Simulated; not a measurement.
# S8Cs3Pd6, r2SCAN: a self-consistent calculation at fixed positions

Program: an electronic-structure code (development build), plane waves with its own PAW datasets. The cell is a crystal's, with a point defect. It was generated, and needn't be a real material.

## Input

Lengths are in Å, energies in eV and positions fractional. Keys for the starting density, mixing and convergence are left out.

```yaml
crystal:
  lattice:
    - [6.323734, 7.105377, 5.461326]
    - [3.228489, -7.090592, -0.097535]
    - [3.275127, -0.053546, -5.522251]
  atoms:
    - { symbol: S, position: [0.300149, 0.483206, 0.955793] }
    - { symbol: S, position: [0.78227, 0.972083, 0.463275] }
    - { symbol: S, position: [0.086401, 0.318722, 0.399279] }
    - { symbol: S, position: [0.615748, 0.848572, 0.920051] }
    - { symbol: S, position: [0.218081, 0.025007, 0.527088] }
    - { symbol: S, position: [0.698572, 0.482254, 0.048696] }
    - { symbol: S, position: [0.390375, 0.159685, 0.062292] }
    - { symbol: S, position: [0.90223, 0.668411, 0.581052] }
    - { symbol: Cs, position: [0.544101, 0.301287, 0.573054] }
    - { symbol: Cs, position: [0.438189, 0.735643, 0.38842] }
    - { symbol: Cs, position: [0.908362, 0.262896, 0.912409] }
    - { symbol: Pd, position: [0.270147, 0.262646, 0.25594] }
    - { symbol: Pd, position: [0.736606, 0.755671, 0.779506] }
    - { symbol: Pd, position: [0.98057, 0.991953, 0.436043] }
    - { symbol: Pd, position: [0.515047, 0.480116, 0.038209] }
    - { symbol: Pd, position: [0.274232, 0.251938, 0.782911] }
    - { symbol: Pd, position: [0.763831, 0.751072, 0.281867] }
kpoints:
  mp_grid: { grid: [2, 3, 3], shift: [0.5, 0.0, 0.5] }
magnetization:
  spin_polarized: false
scf:
  occupations: { method: fermi_dirac, width: 0.0638 }
  lower_state_search: "off"
hamiltonian:
  pseudopotentials: { kind: paw }
  xc: r2scan
basis:
  ecutwfc: 500
```

## Result

- Free energy: -66226.8327 eV per cell, -3895.6960 eV per atom (its zero depends on the PAW datasets)
- Energy extrapolated to zero smearing: -66226.7770 eV per cell
- Valence electrons: 183
- k-points at the start of the run: 9
- Spin: not polarised

Electrons near each atom are the smooth valence density's integral over a sphere (radii in Å: S 1.32, Cs 1.40, Pd 1.40). The spheres may overlap, only waves up to 11 Å⁻¹ are summed, and the values aren't ionic charges.

| Atom | Electrons |
|---|---|
| S 1 | 5.59 |
| S 2 | 5.66 |
| S 3 | 5.20 |
| S 4 | 5.45 |
| S 5 | 5.39 |
| S 6 | 5.74 |
| S 7 | 5.51 |
| S 8 | 5.27 |
| Cs 9 | 6.71 |
| Cs 10 | 6.68 |
| Cs 11 | 6.68 |
| Pd 12 | 17.64 |
| Pd 13 | 17.62 |
| Pd 14 | 17.57 |
| Pd 15 | 17.81 |
| Pd 16 | 17.46 |
| Pd 17 | 17.33 |

Long-wave Fourier components of the smooth valence density, as its integral over the cell times exp(-iG·r), in electrons:

| h k l | d, Å | Re | Im |
|---|---|---|---|
| 1 0 0 | 10.226 | -13.5 | 7.87 |
| 0 1 0 | 7.140 | -3.26 | -9.28 |
| 1 -1 0 | 7.080 | 101 | 0.06 |
| 0 0 1 | 6.236 | -1.68 | -8.73 |
| 1 0 -1 | 5.481 | -29.7 | 2.12 |
| 1 -1 -1 | 5.350 | -1.75 | 11.7 |
| 0 1 1 | 5.228 | -35.1 | -12.7 |
| 1 0 1 | 5.180 | -37.5 | -2.90 |
| 2 0 0 | 5.113 | -28.7 | 15.8 |
| 1 1 0 | 5.102 | -34.8 | 3.98 |
| 2 -1 0 | 5.037 | -8.98 | 10.7 |
| 2 -1 -1 | 4.368 | -36.2 | 12.4 |
| 0 1 -1 | 4.301 | -34.6 | -8.92 |
| 1 -1 1 | 4.211 | 2.08 | -9.35 |

This state isn't known to be the ground state.
